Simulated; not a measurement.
# O6Bi2TlAg, PBEsol: a self-consistent calculation at fixed positions

Program: an electronic-structure code (development build), plane waves with its own PAW datasets. The cell is a crystal's, with a point defect. It was generated, and needn't be a real material.

## Input

Lengths are in Å, energies in eV and positions fractional. Keys for the starting density, mixing and convergence are left out.

```yaml
crystal:
  lattice:
    - [5.774668, -0.023563, 0.041386]
    - [-2.90774, 4.965386, -0.000678]
    - [0.053021, -3.280388, 5.511719]
  atoms:
    - { symbol: O, position: [0.573031, 0.537786, 0.786149] }
    - { symbol: O, position: [0.277786, 0.811979, 0.766668] }
    - { symbol: O, position: [0.923063, 0.227757, 0.797123] }
    - { symbol: O, position: [0.456993, 0.502325, 0.204708] }
    - { symbol: O, position: [0.671, 0.16479, 0.215051] }
    - { symbol: O, position: [0.074679, 0.765241, 0.258913] }
    - { symbol: Bi, position: [0.289386, 0.684592, 0.024526] }
    - { symbol: Bi, position: [0.668239, 0.313991, 0.977389] }
    - { symbol: Tl, position: [0.139097, 0.256227, 0.386954] }
    - { symbol: Ag, position: [0.875238, 0.726993, 0.612985] }
kpoints:
  mp_grid: { grid: [4, 4, 3], shift: [0.0, 0.5, 0.5] }
magnetization:
  spin_polarized: false
scf:
  occupations: { method: fermi_dirac }
  lower_state_search: "off"
hamiltonian:
  pseudopotentials: { kind: paw }
  xc: pbesol
basis:
  ecutwfc: 420
```

## Result

- Free energy: -46657.1412 eV per cell, -4665.7141 eV per atom (its zero depends on the PAW datasets)
- Energy extrapolated to zero smearing: -46657.0996 eV per cell
- Valence electrons: 98
- k-points at the start of the run: 24
- Spin: not polarised

Electrons near each atom are the smooth valence density's integral over a sphere (radii in Å: O 0.95, Bi 1.40, Tl 1.40, Ag 1.40). The spheres may overlap, only waves up to 11 Å⁻¹ are summed, and the values aren't ionic charges.

| Atom | Electrons |
|---|---|
| O 1 | 5.48 |
| O 2 | 5.58 |
| O 3 | 5.66 |
| O 4 | 5.53 |
| O 5 | 5.60 |
| O 6 | 5.64 |
| Bi 7 | 13.08 |
| Bi 8 | 13.08 |
| Tl 9 | 11.17 |
| Ag 10 | 17.92 |

Long-wave Fourier components of the smooth valence density, as its integral over the cell times exp(-iG·r), in electrons:

| h k l | d, Å | Re | Im |
|---|---|---|---|
| 0 0 1 | 5.524 | 8.79 | 3.82 |
| 1 0 0 | 4.783 | 5.37 | 3.13 |
| 1 -1 0 | 4.782 | -2.69 | -8.70 |
| 0 1 -1 | 4.735 | 5.55 | -5.02 |
| 1 -1 1 | 4.301 | -17.5 | 6.82 |
| 0 1 0 | 4.267 | -15.2 | 7.54 |
| 1 0 -1 | 4.232 | -9.15 | -6.82 |
| 1 0 1 | 3.209 | -29.4 | 1.85 |
| 1 -1 -1 | 3.179 | -27.7 | 2.15 |
| 0 1 -2 | 3.166 | -26.9 | -3.60 |
| 2 -1 0 | 2.887 | 20.2 | 1.81 |
| 1 -2 1 | 2.877 | 22.8 | -2.84 |
| 1 1 -1 | 2.856 | 19.9 | 0.82 |
| 1 -1 2 | 2.775 | -15.6 | -3.14 |

This state isn't known to be the ground state.
